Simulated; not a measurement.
# SmN, r2SCAN with spin-orbit coupling: a self-consistent calculation at fixed positions

Program: an electronic-structure code (development build), plane waves with its own PAW datasets. The cell matches entry 1537955 of the Crystallography Open Database, at 1.034 times its volume per atom.

## Input

Lengths are in Å, energies in eV and positions fractional. Keys for the starting density, mixing and convergence are left out.

```yaml
crystal:
  lattice:
    - [0.0, 2.542104, 2.542104]
    - [2.542104, 0.0, 2.542104]
    - [2.542104, 2.542104, 0.0]
  atoms:
    - { symbol: Sm, position: [0.0, 0.0, 0.0], spin: 5, spin_axis: [0.70711, 0.70711, 0.0] }
    - { symbol: "N", position: [0.5, 0.5, 0.5] }
kpoints:
  mp_grid: { grid: [6, 6, 6], shift: [0.0, 0.0, 0.0] }
magnetization:
  noncollinear: true
  spin_orbit: true
scf:
  occupations: { method: cold, width: 0.0686 }
hamiltonian:
  pseudopotentials: { kind: paw_fr }
  xc: r2scan
basis:
  ecutwfc: 500
```

## Result

- Free energy: -8628.4409 eV per cell, -4314.2204 eV per atom (its zero depends on the PAW datasets)
- Energy extrapolated to zero smearing: -8628.4406 eV per cell
- Valence electrons: 21
- k-points at the start of the run: 46
- Spin: spinor wavefunctions
- Total spin moment of the cell: about (3.5, 3.5, 0.0) μB

Electrons near each atom are the smooth valence density's integral over a sphere (radii in Å: Sm 1.40, N 1.02). The spheres may overlap, only waves up to 11 Å⁻¹ are summed, and the values aren't ionic charges. The spin moments are the program's own, under a smooth weight round each atom that overlaps its neighbours', so an atom can show some of a neighbour's spin and they needn't add up to the total.

| Atom | Electrons | Spin moment (x, y, z), μB |
|---|---|---|
| Sm 1 | 13.69 | 3.43, 3.43, 0.00 |
| N 2 | 4.79 | -0.10, -0.10, 0.00 |

Long-wave Fourier components of the smooth valence density, as its integral over the cell times exp(-iG·r), in electrons:

| h k l | d, Å | Re | Im |
|---|---|---|---|
| 0 1 0 | 2.935 | 5.00 | 0.00 |
| 1 0 0 | 2.935 | 5.00 | 0.00 |
| 1 1 1 | 2.935 | 5.00 | 0.00 |
| 0 0 1 | 2.935 | 5.00 | 0.00 |
| 0 1 1 | 2.542 | 10.2 | 0.00 |
| 1 0 1 | 2.542 | 10.2 | 0.00 |
| 1 1 0 | 2.542 | 10.2 | 0.00 |
| 1 1 2 | 1.798 | 5.69 | 0.00 |
| 1 2 1 | 1.798 | 5.68 | 0.00 |
| 1 -1 0 | 1.798 | 5.71 | 0.00 |
| 2 1 1 | 1.798 | 5.68 | 0.00 |
| 0 1 -1 | 1.798 | 5.68 | 0.00 |
| 1 0 -1 | 1.798 | 5.68 | 0.00 |
| 0 1 2 | 1.533 | 1.74 | 0.00 |

This state isn't known to be the ground state. An open f shell has many self-consistent states, and a run often ends in a higher one.
